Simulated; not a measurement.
# CoO, r2SCAN: a self-consistent calculation at fixed positions

Program: an electronic-structure code (development build), plane waves with its own PAW datasets. The cell is a known structure type with other elements put in, at an estimated volume. It was generated, and needn't be a real material.

## Input

Lengths are in Å, energies in eV and positions fractional. Keys for the starting density, mixing and convergence are left out.

```yaml
crystal:
  lattice:
    - [0.0, 2.15484953, 2.15484953]
    - [2.15484953, 0.0, 2.15484953]
    - [2.15484953, 2.15484953, 0.0]
  atoms:
    - { symbol: Co, position: [0.0, 0.0, 0.0], spin: 3.0 }
    - { symbol: O, position: [0.5, 0.5, 0.5] }
kpoints:
  mp_grid: { grid: [7, 7, 7], shift: [0.0, 0.0, 0.0] }
magnetization:
  spin_polarized: true
scf:
  occupations: { method: fermi_dirac }
hamiltonian:
  pseudopotentials: { kind: paw }
  xc: r2scan
basis:
  ecutwfc: 500
```

## Result

- Free energy: -5699.5590 eV per cell, -2849.7795 eV per atom (its zero depends on the PAW datasets)
- Energy extrapolated to zero smearing: -5699.5578 eV per cell
- Valence electrons: 23
- k-points at the start of the run: 172 (the crystal's symmetry wasn't imposed)
- Spin: collinear
- Total spin moment of the cell: about 3.0 μB

Electrons near each atom are the smooth valence density's integral over a sphere (radii in Å: Co 1.39, O 0.95). The spheres may overlap, only waves up to 11 Å⁻¹ are summed, and the values aren't ionic charges. The spin moments are the program's own, from other spheres that don't overlap.

| Atom | Electrons | Spin moment, μB |
|---|---|---|
| Co 1 | 16.35 | 2.61 |
| O 2 | 5.77 | 0.27 |

Long-wave Fourier components of the smooth valence density, as its integral over the cell times exp(-iG·r), in electrons:

| h k l | d, Å | Re | Im |
|---|---|---|---|
| 0 0 1 | 2.488 | 7.34 | 0.00 |
| 0 1 0 | 2.488 | 7.37 | 0.00 |
| 1 0 0 | 2.488 | 7.34 | 0.00 |
| 1 1 1 | 2.488 | 7.34 | 0.00 |
| 0 1 1 | 2.155 | 13.5 | 0.00 |
| 1 0 1 | 2.155 | 13.5 | 0.00 |
| 1 1 0 | 2.155 | 13.5 | 0.00 |
| 1 2 1 | 1.524 | 9.23 | 0.00 |
| 2 1 1 | 1.524 | 9.08 | 0.00 |
| 0 1 -1 | 1.524 | 9.23 | 0.00 |
| 1 0 -1 | 1.524 | 9.08 | 0.00 |
| 1 1 2 | 1.524 | 9.08 | 0.00 |
| 1 -1 0 | 1.524 | 9.23 | 0.00 |
| 0 1 2 | 1.299 | 4.55 | 0.00 |

This state isn't known to be the ground state.
